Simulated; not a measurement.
# Mn3NiN, r2SCAN: a self-consistent calculation at fixed positions

Program: an electronic-structure code (development build), plane waves with its own PAW datasets. The cell is a crystal's, with a point defect. It was generated, and needn't be a real material.

## Input

Lengths are in Å, energies in eV and positions fractional. Keys for the starting density, mixing and convergence are left out.

```yaml
crystal:
  lattice:
    - [3.809497, 0.05088, 0.0896]
    - [0.05088, 3.789493, -0.041181]
    - [0.0896, -0.041181, 3.982006]
  atoms:
    - { symbol: Mn, position: [0.976834, 0.001109, 0.009327] }
    - { symbol: Ni, position: [0.998608, 0.512057, 0.50455] }
    - { symbol: Mn, position: [0.510174, 0.979538, 0.510596] }
    - { symbol: Mn, position: [0.515246, 0.514893, 0.97409] }
    - { symbol: "N", position: [0.500425, 0.475503, 0.508148] }
kpoints:
  mp_grid: { grid: [5, 5, 5], shift: [0.0, 0.5, 0.5] }
magnetization:
  spin_polarized: false
scf:
  occupations: { method: fermi_dirac }
  lower_state_search: "off"
hamiltonian:
  pseudopotentials: { kind: paw }
  xc: r2scan
basis:
  ecutwfc: 500
```

## Result

- Free energy: -17939.1263 eV per cell, -3587.8253 eV per atom (its zero depends on the PAW datasets)
- Energy extrapolated to zero smearing: -17938.9602 eV per cell
- Valence electrons: 68
- k-points at the start of the run: 63
- Spin: not polarised

Electrons near each atom are the smooth valence density's integral over a sphere (radii in Å: Mn 1.40, Ni 1.38, N 1.02). The spheres may overlap, only waves up to 11 Å⁻¹ are summed, and the values aren't ionic charges.

| Atom | Electrons |
|---|---|
| Mn 1 | 14.36 |
| Ni 2 | 18.15 |
| Mn 3 | 15.17 |
| Mn 4 | 14.94 |
| N 5 | 5.20 |

Long-wave Fourier components of the smooth valence density, as the integral over the cell of the density times exp(-iG·r), in electrons:

| h k l | d, Å | Re | Im |
|---|---|---|---|
| 0 0 1 | 3.978 | -7.22 | 2.70 |
| 1 0 0 | 3.805 | -0.68 | 3.77 |
| 0 1 0 | 3.788 | -6.93 | 3.11 |
| 1 0 1 | 2.816 | -0.23 | -1.01 |
| 0 1 -1 | 2.774 | 6.69 | 1.16 |
| 1 1 0 | 2.722 | -0.49 | 0.23 |
| 0 1 1 | 2.713 | 6.14 | -2.95 |
| 1 0 -1 | 2.688 | -0.13 | 4.18 |
| 1 -1 0 | 2.648 | -0.24 | 1.72 |
| 1 1 1 | 2.265 | 34.1 | -0.91 |
| 1 -1 1 | 2.255 | 33.6 | 1.16 |
| 1 1 -1 | 2.229 | 33.0 | -1.12 |
| 1 -1 -1 | 2.158 | 32.4 | 0.84 |
| 0 0 2 | 1.989 | 34.2 | -0.23 |

This state isn't known to be the ground state. Spin polarisation was switched off, and a magnetic state may lie much lower.
